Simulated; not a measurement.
# CoSe4SnPd2, PBE: a self-consistent calculation at fixed positions

Program: an electronic-structure code (development build), plane waves with its own PAW datasets. The cell is a known structure type with other elements put in, then strained and with its atoms displaced. It was generated, and needn't be a real material.

## Input

Lengths are in Å, energies in eV and positions fractional. Keys for the starting density, mixing and convergence are left out.

```yaml
crystal:
  lattice:
    - [0.146824, 5.498193, -0.139645]
    - [5.666978, 0.146824, 0.144082]
    - [2.76308, 2.9619, -5.796837]
  atoms:
    - { symbol: Co, position: [0.001378, 0.994292, 0.932699] }
    - { symbol: Se, position: [0.370506, 0.367385, 0.703917] }
    - { symbol: Se, position: [0.674407, 0.122668, 0.253496] }
    - { symbol: Se, position: [0.919914, 0.855863, 0.74192] }
    - { symbol: Se, position: [0.117838, 0.624025, 0.266783] }
    - { symbol: Sn, position: [0.499479, 0.487474, 0.975047] }
    - { symbol: Pd, position: [0.786688, 0.296719, 0.459306] }
    - { symbol: Pd, position: [0.250935, 0.743793, 0.50017] }
kpoints:
  mp_grid: { grid: [4, 4, 3], shift: [0.5, 0.5, 0.5] }
magnetization:
  spin_polarized: false
scf:
  occupations: { method: fermi_dirac }
  lower_state_search: "off"
hamiltonian:
  pseudopotentials: { kind: paw }
  xc: pbe
basis:
  ecutwfc: 420
```

## Result

- Free energy: -46970.9955 eV per cell, -5871.3744 eV per atom (its zero depends on the PAW datasets)
- Energy extrapolated to zero smearing: -46970.8804 eV per cell
- Valence electrons: 131
- k-points at the start of the run: 24
- Spin: not polarised

Electrons near each atom are the smooth valence density's integral over a sphere (radii in Å: Co 1.39, Se 1.40, Sn 1.40, Pd 1.40). The spheres may overlap, only waves up to 11 Å⁻¹ are summed, and the values aren't ionic charges.

| Atom | Electrons |
|---|---|
| Co 1 | 16.83 |
| Se 2 | 15.32 |
| Se 3 | 15.09 |
| Se 4 | 15.76 |
| Se 5 | 15.38 |
| Sn 6 | 12.27 |
| Pd 7 | 17.66 |
| Pd 8 | 17.70 |

Long-wave Fourier components of the smooth valence density, as its integral over the cell times exp(-iG·r), in electrons:

| h k l | d, Å | Re | Im |
|---|---|---|---|
| 0 0 1 | 5.788 | -12.0 | 3.62 |
| 0 1 0 | 5.189 | -1.73 | 1.02 |
| 1 0 1 | 5.060 | 10.5 | 6.73 |
| 0 1 1 | 4.980 | 5.90 | 5.15 |
| 1 0 0 | 4.862 | 13.8 | -0.94 |
| 1 1 1 | 4.050 | -4.68 | 4.08 |
| 1 -1 0 | 3.835 | -3.98 | -3.24 |
| 1 1 2 | 3.319 | 42.2 | -29.2 |
| 1 1 0 | 3.317 | 49.0 | 40.6 |
| 1 -1 1 | 3.308 | 50.8 | 53.1 |
| 0 1 -1 | 3.268 | 13.9 | -4.39 |
| 1 0 2 | 3.236 | -12.2 | 10.2 |
| 0 1 2 | 3.113 | -3.07 | 7.40 |
| 1 -1 -1 | 3.097 | 33.2 | -52.4 |

This state isn't known to be the ground state.
